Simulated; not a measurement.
# O2La2SeS, r2SCAN: a self-consistent calculation at fixed positions

Program: an electronic-structure code (development build), plane waves with its own PAW datasets. The cell is a crystal's, with a point defect. It was generated, and needn't be a real material.

## Input

Lengths are in Å, energies in eV and positions fractional. Keys for the starting density, mixing and convergence are left out.

```yaml
crystal:
  lattice:
    - [4.368306, 0.156795, -0.006861]
    - [-2.048364, 3.781116, 0.043532]
    - [-0.011757, 0.079357, 7.647299]
  atoms:
    - { symbol: O, position: [0.668579, 0.349192, 0.626922] }
    - { symbol: O, position: [0.333147, 0.67512, 0.372242] }
    - { symbol: La, position: [0.652785, 0.334542, 0.277482] }
    - { symbol: La, position: [0.328911, 0.677551, 0.720075] }
    - { symbol: Se, position: [0.999066, 0.990587, 0.00787] }
    - { symbol: S, position: [0.075264, 0.991919, 0.48783] }
kpoints:
  mp_grid: { grid: [5, 5, 3], shift: [0.5, 0.5, 0.5] }
magnetization:
  spin_polarized: false
scf:
  occupations: { method: gaussian, width: 0.1895 }
  lower_state_search: "off"
hamiltonian:
  pseudopotentials: { kind: paw }
  xc: r2scan
basis:
  ecutwfc: 500
```

## Result

- Free energy: -20058.2321 eV per cell, -3343.0387 eV per atom (its zero depends on the PAW datasets)
- Energy extrapolated to zero smearing: -20058.1843 eV per cell
- Valence electrons: 56
- k-points at the start of the run: 38
- Spin: not polarised

Electrons near each atom are the smooth valence density's integral over a sphere (radii in Å: O 0.95, La 1.40, Se 1.40, S 1.32). The spheres may overlap, only waves up to 11 Å⁻¹ are summed, and the values aren't ionic charges.

| Atom | Electrons |
|---|---|
| O 1 | 5.55 |
| O 2 | 5.53 |
| La 3 | 8.08 |
| La 4 | 8.07 |
| Se 5 | 15.05 |
| S 6 | 5.26 |

Long-wave Fourier components of the smooth valence density, as its integral over the cell times exp(-iG·r), in electrons:

| h k l | d, Å | Re | Im |
|---|---|---|---|
| 0 0 1 | 7.646 | -1.63 | -1.17 |
| 1 0 0 | 3.916 | 4.89 | -1.88 |
| 0 1 0 | 3.852 | 5.62 | 1.49 |
| 0 0 2 | 3.823 | 5.33 | -0.91 |
| 1 -1 0 | 3.684 | 5.16 | -3.36 |
| 1 0 1 | 3.495 | 15.5 | 1.30 |
| 1 0 -1 | 3.475 | 11.4 | 1.90 |
| 0 1 1 | 3.469 | 10.6 | -0.77 |
| 0 1 -1 | 3.411 | 15.4 | 1.20 |
| 1 -1 -1 | 3.337 | 15.0 | 2.38 |
| 1 -1 1 | 3.301 | 11.1 | 0.08 |
| 1 0 2 | 2.745 | 20.9 | -1.54 |
| 0 1 2 | 2.742 | 10.5 | 0.45 |
| 1 0 -2 | 2.726 | 10.0 | 0.14 |

This state isn't known to be the ground state.
